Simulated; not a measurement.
# Hg2Pr2Cs2Se6, a composed functional: a self-consistent calculation at fixed positions

Program: an electronic-structure code (development build), plane waves with its own PAW datasets. The cell is a known structure type with other elements put in, at an estimated volume. It was generated, and needn't be a real material.

## Input

Lengths are in Å, energies in eV and positions fractional. Keys for the starting density, mixing and convergence are left out.

```yaml
crystal:
  lattice:
    - [4.310644, 0.0, 0.0]
    - [2.155322, -7.871101, 0.0]
    - [0.0, 0.0, -11.17333]
  atoms:
    - { symbol: Hg, position: [0.45548, 0.08904, 0.75] }
    - { symbol: Hg, position: [0.54452, 0.91096, 0.25] }
    - { symbol: Pr, position: [0.0, 0.0, 0.0] }
    - { symbol: Pr, position: [0.0, 0.0, 0.5] }
    - { symbol: Cs, position: [0.7432, 0.5136, 0.75] }
    - { symbol: Cs, position: [0.2568, 0.4864, 0.25] }
    - { symbol: Se, position: [0.37569, 0.24862, 0.95219] }
    - { symbol: Se, position: [0.62431, 0.75138, 0.45219] }
    - { symbol: Se, position: [0.62431, 0.75138, 0.04781] }
    - { symbol: Se, position: [0.37569, 0.24862, 0.54781] }
    - { symbol: Se, position: [0.06176, 0.87648, 0.75] }
    - { symbol: Se, position: [0.93824, 0.12352, 0.25] }
kpoints:
  mp_grid: { grid: [4, 3, 2], shift: [0.0, 0.0, 0.0] }
magnetization:
  spin_polarized: false
scf:
  occupations: { method: fermi_dirac, width: 0.0148 }
  lower_state_search: "off"
hamiltonian:
  pseudopotentials: { kind: paw }
  xc: { exchange: rpbe, correlation: lyp }
basis:
  ecutwfc: 420
```

## Result

- Free energy: -85717.8687 eV per cell, -7143.1557 eV per atom (its zero depends on the PAW datasets)
- Energy extrapolated to zero smearing: -85717.8435 eV per cell
- Valence electrons: 180
- k-points at the start of the run: 14
- Spin: not polarised

Electrons near each atom are the smooth valence density's integral over a sphere (radii in Å: Hg 1.40, Pr 1.40, Cs 1.40, Se 1.40). The spheres may overlap, only waves up to 11 Å⁻¹ are summed, and the values aren't ionic charges.

| Atom | Electrons |
|---|---|
| Hg 1 | 18.69 |
| Hg 2 | 18.69 |
| Pr 3 | 10.40 |
| Pr 4 | 10.40 |
| Cs 5 | 6.72 |
| Cs 6 | 6.72 |
| Se 7 | 15.10 |
| Se 8 | 15.10 |
| Se 9 | 15.10 |
| Se 10 | 15.10 |
| Se 11 | 15.11 |
| Se 12 | 15.11 |

Long-wave Fourier components of the smooth valence density, as its integral over the cell times exp(-iG·r), in electrons:

| h k l | d, Å | Re | Im |
|---|---|---|---|
| 0 1 0 | 7.871 | 60.8 | 0.00 |
| 0 1 1 | 6.435 | 14.6 | 0.00 |
| 0 1 -1 | 6.435 | -14.6 | 0.00 |
| 0 0 2 | 5.587 | -8.66 | 0.00 |
| 0 1 2 | 4.556 | -18.0 | 0.00 |
| 0 1 -2 | 4.556 | -18.0 | 0.00 |
| 1 0 0 | 4.158 | -26.8 | 0.00 |
| 1 1 0 | 4.158 | -26.8 | 0.00 |
| 0 2 0 | 3.936 | -12.9 | 0.00 |
| 1 0 1 | 3.897 | 19.3 | 0.00 |
| 1 0 -1 | 3.897 | -19.3 | 0.00 |
| 1 1 1 | 3.897 | -19.3 | 0.00 |
| 1 1 -1 | 3.897 | 19.3 | 0.00 |
| 0 2 1 | 3.712 | 2.95 | 0.00 |

This state isn't known to be the ground state.
